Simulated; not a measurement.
# Sn2O4, PBEsol: a self-consistent calculation at fixed positions

Program: an electronic-structure code (development build), plane waves with its own PAW datasets. The cell matches entry 1526637 of the Crystallography Open Database, at 1.016 times its volume per atom.

## Input

Lengths are in Å, energies in eV and positions fractional. Keys for the starting density, mixing and convergence are left out.

```yaml
crystal:
  lattice:
    - [4.76197549, 0.0, 0.0]
    - [0.0, 4.76197549, 0.0]
    - [0.0, 0.0, 3.21821673]
  atoms:
    - { symbol: Sn, position: [0.0, 0.0, 0.0] }
    - { symbol: Sn, position: [0.5, 0.5, 0.5] }
    - { symbol: O, position: [0.307, 0.307, 0.0] }
    - { symbol: O, position: [0.193, 0.807, 0.5] }
    - { symbol: O, position: [0.693, 0.693, 0.0] }
    - { symbol: O, position: [0.807, 0.193, 0.5] }
kpoints:
  mp_grid: { grid: [4, 4, 6], shift: [0.5, 0.5, 0.0] }
magnetization:
  spin_polarized: false
scf:
  occupations: { method: gaussian, width: 0.0291 }
hamiltonian:
  pseudopotentials: { kind: paw }
  xc: pbesol
basis:
  ecutwfc: 420
```

## Result

- Free energy: -14143.0675 eV per cell, -2357.1779 eV per atom (its zero depends on the PAW datasets)
- Energy extrapolated to zero smearing: -14143.0675 eV per cell
- Valence electrons: 52
- k-points at the start of the run: 12
- Spin: not polarised

Electrons near each atom are the smooth valence density's integral over a sphere (radii in Å: Sn 1.40, O 0.95). The spheres may overlap, only waves up to 11 Å⁻¹ are summed, and the values aren't ionic charges.

| Atom | Electrons |
|---|---|
| Sn 1 | 12.70 |
| Sn 2 | 12.70 |
| O 3 | 5.74 |
| O 4 | 5.74 |
| O 5 | 5.74 |
| O 6 | 5.74 |

Long-wave Fourier components of the smooth valence density, as its integral over the cell times exp(-iG·r), in electrons:

| h k l | d, Å | Re | Im |
|---|---|---|---|
| 1 1 0 | 3.367 | 19.8 | 0.00 |
| 1 -1 0 | 3.367 | 19.8 | 0.00 |
| 0 1 1 | 2.666 | 8.73 | 0.00 |
| 0 1 -1 | 2.666 | 8.73 | 0.00 |
| 1 0 1 | 2.666 | 8.73 | 0.00 |
| 1 0 -1 | 2.666 | 8.73 | 0.00 |
| 0 2 0 | 2.381 | 1.95 | 0.00 |
| 2 0 0 | 2.381 | 1.95 | 0.00 |
| 1 1 1 | 2.326 | -12.8 | 0.00 |
| 1 1 -1 | 2.326 | -12.8 | 0.00 |
| 1 -1 1 | 2.326 | 12.8 | 0.00 |
| 1 -1 -1 | 2.326 | 12.8 | 0.00 |
| 1 2 0 | 2.130 | 8.10 | 0.00 |
| 1 -2 0 | 2.130 | -8.10 | 0.00 |

This state isn't known to be the ground state.
